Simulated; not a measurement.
# Se2Lu2, a composed functional: a self-consistent calculation at fixed positions

Program: an electronic-structure code (development build), plane waves with its own PAW datasets. The cell is strained, with displaced atoms. It was generated, and needn't be a real material.

## Input

Lengths are in Å, energies in eV and positions fractional. Keys for the starting density, mixing and convergence are left out.

```yaml
crystal:
  lattice:
    - [-2.764521, -0.019375, 2.747861]
    - [2.779645, -0.091045, 2.762986]
    - [-0.071669, 5.578719, -0.11042]
  atoms:
    - { symbol: Se, position: [0.000893, 0.001592, 0.497821] }
    - { symbol: Se, position: [0.511737, 0.509548, 0.995826] }
    - { symbol: Lu, position: [0.00215, 0.008893, 0.995717] }
    - { symbol: Lu, position: [0.500564, 0.501248, 0.49966] }
kpoints:
  mp_grid: { grid: [3, 3, 2], shift: [0, 0, 0] }
magnetization:
  spin_polarized: false
scf:
  occupations: { method: gaussian, width: 0.1991 }
hamiltonian:
  pseudopotentials: { kind: paw }
  xc:
    exchange: pbe
    correlation: pbe
    exx: { coeff: 0.38, omega: 0.164 }
basis:
  ecutwfc: 420
```

## Result

The hybrid ran on the mesh above. Its free energy and density were then corrected to a 5×5×3 mesh, by adding the change that a PBE run showed between the two meshes.

- Free energy: -40413.8956 eV per cell, -10103.4739 eV per atom (its zero depends on the PAW datasets)
- Valence electrons: 82
- k-points at the start of the run: 10
- Spin: not polarised

Electrons near each atom are the smooth valence density's integral over a sphere (radii in Å: Se 1.40, Lu 1.40). The spheres may overlap, only waves up to 11 Å⁻¹ are summed, and the values aren't ionic charges.

| Atom | Electrons |
|---|---|
| Se 1 | 15.36 |
| Se 2 | 15.36 |
| Lu 3 | 22.93 |
| Lu 4 | 22.93 |

Long-wave Fourier components of the smooth valence density, as its integral over the cell times exp(-iG·r), in electrons:

| h k l | d, Å | Re | Im |
|---|---|---|---|
| 0 0 1 | 5.574 | -0.01 | 0.72 |
| 0 1 0 | 3.916 | -0.01 | -0.31 |
| 1 0 0 | 3.898 | 0.03 | 0.67 |
| 0 1 -1 | 3.276 | 13.0 | -0.40 |
| 1 0 -1 | 3.209 | 12.9 | 0.54 |
| 1 0 1 | 3.179 | 12.8 | 0.66 |
| 0 1 1 | 3.137 | 12.8 | -0.27 |
| 0 0 2 | 2.787 | 53.6 | 1.78 |
| 1 -1 0 | 2.771 | 53.3 | 0.67 |
| 1 1 0 | 2.754 | 52.9 | -2.84 |
| 1 1 -1 | 2.509 | -0.19 | -2.51 |
| 1 -1 1 | 2.507 | -0.04 | 0.91 |
| 1 -1 -1 | 2.457 | -0.01 | -0.09 |
| 1 1 1 | 2.431 | -0.07 | -1.47 |

This state isn't known to be the ground state.
